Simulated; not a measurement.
# N4Be4Ca2AgMg2La, PBE: a self-consistent calculation at fixed positions

Program: an electronic-structure code (development build), plane waves with its own PAW datasets. The cell is a stack of two films. It was generated, and needn't be a real material.

## Input

Lengths are in Å, energies in eV and positions fractional. Keys for the starting density, mixing and convergence are left out.

```yaml
crystal:
  lattice:
    - [5.135051, -0.023499, -0.09573]
    - [-2.374551, -4.586083, 0.078497]
    - [-0.162082, -0.064837, 8.476888]
  atoms:
    - { symbol: "N", position: [0.010575, 0.836658, 0.435135] }
    - { symbol: "N", position: [0.664957, 0.860517, 0.160151] }
    - { symbol: "N", position: [0.097868, 0.416583, 0.093731] }
    - { symbol: "N", position: [0.450843, 0.372126, 0.336784] }
    - { symbol: Be, position: [0.378962, 0.560062, 0.196812] }
    - { symbol: Be, position: [0.346374, 0.10055, 0.451916] }
    - { symbol: Be, position: [0.744219, 0.717329, 0.31781] }
    - { symbol: Be, position: [0.796394, 0.155963, 0.065925] }
    - { symbol: Ca, position: [0.896004, 0.266813, 0.383345] }
    - { symbol: Ca, position: [0.206179, 0.979526, 0.124309] }
    - { symbol: Ag, position: [0.209191, 0.901211, 0.700304] }
    - { symbol: Mg, position: [0.868579, 0.238191, 0.831069] }
    - { symbol: Mg, position: [0.545451, 0.563707, 0.591756] }
    - { symbol: La, position: [0.53771, 0.576159, 0.940023] }
kpoints:
  mp_grid: { grid: [4, 4, 2], shift: [0.5, 0.5, 0.0] }
magnetization:
  spin_polarized: false
scf:
  occupations: { method: fermi_dirac, width: 0.016 }
  lower_state_search: "off"
hamiltonian:
  pseudopotentials: { kind: paw }
  xc: pbe
basis:
  ecutwfc: 420
```

## Result

- Free energy: -23234.4123 eV per cell, -1659.6009 eV per atom (its zero depends on the PAW datasets)
- Energy extrapolated to zero smearing: -23234.4121 eV per cell
- Valence electrons: 98
- k-points at the start of the run: 16
- Spin: not polarised

Electrons near each atom are the smooth valence density's integral over a sphere (radii in Å: N 1.02, Be 1.31, Ca 1.40, Ag 1.40, Mg 1.40, La 1.40). The spheres may overlap, only waves up to 11 Å⁻¹ are summed, and the values aren't ionic charges.

| Atom | Electrons |
|---|---|
| N 1 | 4.94 |
| N 2 | 5.21 |
| N 3 | 5.07 |
| N 4 | 5.07 |
| Be 5 | 4.55 |
| Be 6 | 3.38 |
| Be 7 | 4.04 |
| Be 8 | 3.89 |
| Ca 9 | 8.56 |
| Ca 10 | 8.62 |
| Ag 11 | 18.04 |
| Mg 12 | 9.11 |
| Mg 13 | 8.97 |
| La 14 | 8.51 |

Long-wave Fourier components of the smooth valence density, as its integral over the cell times exp(-iG·r), in electrons:

| h k l | d, Å | Re | Im |
|---|---|---|---|
| 0 0 1 | 8.472 | -0.81 | 4.39 |
| 0 1 0 | 4.596 | 4.97 | 2.41 |
| 1 0 0 | 4.570 | 3.23 | -7.67 |
| 1 -1 0 | 4.391 | 5.73 | -5.24 |
| 0 0 2 | 4.236 | -7.15 | -6.03 |
| 1 0 -1 | 4.067 | -5.92 | 1.47 |
| 0 1 1 | 4.066 | -6.33 | 0.69 |
| 0 1 -1 | 4.014 | 7.63 | -6.99 |
| 1 0 1 | 3.978 | 6.07 | 0.12 |
| 1 -1 -1 | 3.964 | -12.0 | 17.0 |
| 1 -1 1 | 3.836 | 5.10 | 4.61 |
| 1 0 -2 | 3.149 | 13.4 | 0.33 |
| 0 1 2 | 3.139 | 5.85 | -8.60 |
| 1 -1 -2 | 3.112 | 19.5 | 11.4 |

This state isn't known to be the ground state.
